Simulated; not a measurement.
# Tb2Ru2As2O2, r2SCAN: a self-consistent calculation at fixed positions

Program: an electronic-structure code (development build), plane waves with its own PAW datasets. The cell is strained, with displaced atoms. It was generated, and needn't be a real material.

## Input

Lengths are in Å, energies in eV and positions fractional. Keys for the starting density, mixing and convergence are left out.

```yaml
crystal:
  lattice:
    - [4.046544, -0.143737, -0.02284]
    - [-0.143737, 4.03868, -0.002737]
    - [-0.045794, -0.005489, 8.219043]
  atoms:
    - { symbol: Tb, position: [0.251001, 0.256024, 0.136151], spin: 6.0 }
    - { symbol: Tb, position: [0.74462, 0.750097, 0.860838], spin: -6.0 }
    - { symbol: Ru, position: [0.753954, 0.245831, 0.501809], spin: 2.0 }
    - { symbol: Ru, position: [0.25208, 0.762874, 0.497816], spin: -2.0 }
    - { symbol: As, position: [0.257837, 0.250336, 0.667858] }
    - { symbol: As, position: [0.757304, 0.752193, 0.338998] }
    - { symbol: O, position: [0.758042, 0.250014, 0.998887] }
    - { symbol: O, position: [0.254231, 0.739696, 0.001834] }
kpoints:
  mp_grid: { grid: [5, 5, 3], shift: [0.0, 0.0, 0.0] }
magnetization:
  spin_polarized: true
scf:
  occupations: { method: fermi_dirac }
hamiltonian:
  pseudopotentials: { kind: paw }
  xc: r2scan
basis:
  ecutwfc: 500
```

## Result

- Free energy: -42572.3638 eV per cell, -5321.5455 eV per atom (its zero depends on the PAW datasets)
- Energy extrapolated to zero smearing: -42572.3195 eV per cell
- Valence electrons: 112
- k-points at the start of the run: 38
- Spin: collinear
- Total spin moment of the cell: about 0.0 μB

Electrons near each atom are the smooth valence density's integral over a sphere (radii in Å: Tb 1.40, Ru 1.40, As 1.40, O 0.95). The spheres may overlap, only waves up to 11 Å⁻¹ are summed, and the values aren't ionic charges. The spin moments are the program's own, from other spheres that don't overlap.

| Atom | Electrons | Spin moment, μB |
|---|---|---|
| Tb 1 | 16.72 | 5.88 |
| Tb 2 | 16.70 | -5.89 |
| Ru 3 | 15.42 | -0.01 |
| Ru 4 | 15.42 | 0.00 |
| As 5 | 14.51 | 0.01 |
| As 6 | 14.58 | -0.01 |
| O 7 | 5.73 | 0.00 |
| O 8 | 5.74 | 0.00 |

Long-wave Fourier components of the smooth valence density, as its integral over the cell times exp(-iG·r), in electrons:

| h k l | d, Å | Re | Im |
|---|---|---|---|
| 0 0 1 | 8.219 | -9.96 | 0.46 |
| 0 0 2 | 4.109 | 19.0 | 0.41 |
| 1 0 0 | 4.039 | -0.34 | -0.02 |
| 0 1 0 | 4.031 | 0.57 | -0.04 |
| 1 0 -1 | 3.641 | 0.59 | 0.57 |
| 0 1 -1 | 3.622 | -1.78 | -0.79 |
| 0 1 1 | 3.616 | -2.08 | -0.36 |
| 1 0 1 | 3.609 | -1.28 | -1.80 |
| 1 -1 0 | 2.960 | 14.5 | 0.44 |
| 1 0 -2 | 2.897 | 39.4 | -0.20 |
| 0 1 -2 | 2.881 | 40.2 | -0.30 |
| 0 1 2 | 2.875 | -38.7 | 0.87 |
| 1 0 2 | 2.864 | -38.3 | 0.83 |
| 1 -1 -1 | 2.791 | 13.6 | 1.26 |

This state isn't known to be the ground state. An open f shell has many self-consistent states, and a run often ends in a higher one.
